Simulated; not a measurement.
# Cd2O2Cl2H2, r2SCAN: a self-consistent calculation at fixed positions

Program: an electronic-structure code (development build), plane waves with its own PAW datasets. The cell is strained, with displaced atoms. It was generated, and needn't be a real material.

## Input

Lengths are in Å, energies in eV and positions fractional. Keys for the starting density, mixing and convergence are left out.

```yaml
crystal:
  lattice:
    - [3.557221, -0.001917, -0.002142]
    - [-1.780271, 3.091918, 0.001194]
    - [-0.005979, 0.000397, 9.961936]
  atoms:
    - { symbol: Cd, position: [0.319017, 0.650098, 0.008936] }
    - { symbol: Cd, position: [0.681126, 0.355518, 0.509373] }
    - { symbol: O, position: [0.03294, 0.012756, 0.085214] }
    - { symbol: O, position: [0.002288, 0.00952, 0.591349] }
    - { symbol: Cl, position: [0.336553, 0.646657, 0.347035] }
    - { symbol: Cl, position: [0.661734, 0.318684, 0.843319] }
    - { symbol: H, position: [0.010487, 0.031061, 0.189536] }
    - { symbol: H, position: [0.026926, 0.019935, 0.683905] }
kpoints:
  mp_grid: { grid: [6, 6, 2], shift: [0.0, 0.5, 0.0] }
magnetization:
  spin_polarized: false
scf:
  occupations: { method: fermi_dirac, width: 0.018 }
  lower_state_search: "off"
hamiltonian:
  pseudopotentials: { kind: paw }
  xc: r2scan
basis:
  ecutwfc: 500
```

## Result

- Free energy: -19876.9830 eV per cell, -2484.6229 eV per atom (its zero depends on the PAW datasets)
- Energy extrapolated to zero smearing: -19876.9830 eV per cell
- Valence electrons: 68
- k-points at the start of the run: 36
- Spin: not polarised

Electrons near each atom are the smooth valence density's integral over a sphere (radii in Å: Cd 1.40, O 0.95, Cl 1.28, H 0.66). The spheres may overlap, only waves up to 11 Å⁻¹ are summed, and the values aren't ionic charges.

| Atom | Electrons |
|---|---|
| Cd 1 | 18.80 |
| Cd 2 | 18.76 |
| O 3 | 5.83 |
| O 4 | 5.93 |
| Cl 5 | 6.31 |
| Cl 6 | 6.30 |
| H 7 | 0.87 |
| H 8 | 1.17 |

Long-wave Fourier components of the smooth valence density, as its integral over the cell times exp(-iG·r), in electrons:

| h k l | d, Å | Re | Im |
|---|---|---|---|
| 0 0 1 | 9.962 | -0.03 | 0.34 |
| 0 0 2 | 4.981 | 33.4 | -4.50 |
| 0 0 3 | 3.321 | 0.52 | -0.15 |
| 0 1 0 | 3.091 | -10.1 | -0.93 |
| 1 -1 0 | 3.085 | -6.14 | -0.20 |
| 1 0 0 | 3.082 | -5.22 | -1.14 |
| 0 1 1 | 2.952 | 6.82 | 18.5 |
| 0 1 -1 | 2.952 | -5.18 | 17.2 |
| 1 -1 -1 | 2.947 | -6.72 | 19.7 |
| 1 -1 1 | 2.946 | 5.31 | 19.0 |
| 1 0 -1 | 2.945 | 6.59 | -21.6 |
| 1 0 1 | 2.943 | -6.64 | -21.3 |
| 0 1 2 | 2.627 | -10.9 | -8.73 |
| 0 1 -2 | 2.626 | -10.2 | 9.36 |

This state isn't known to be the ground state.
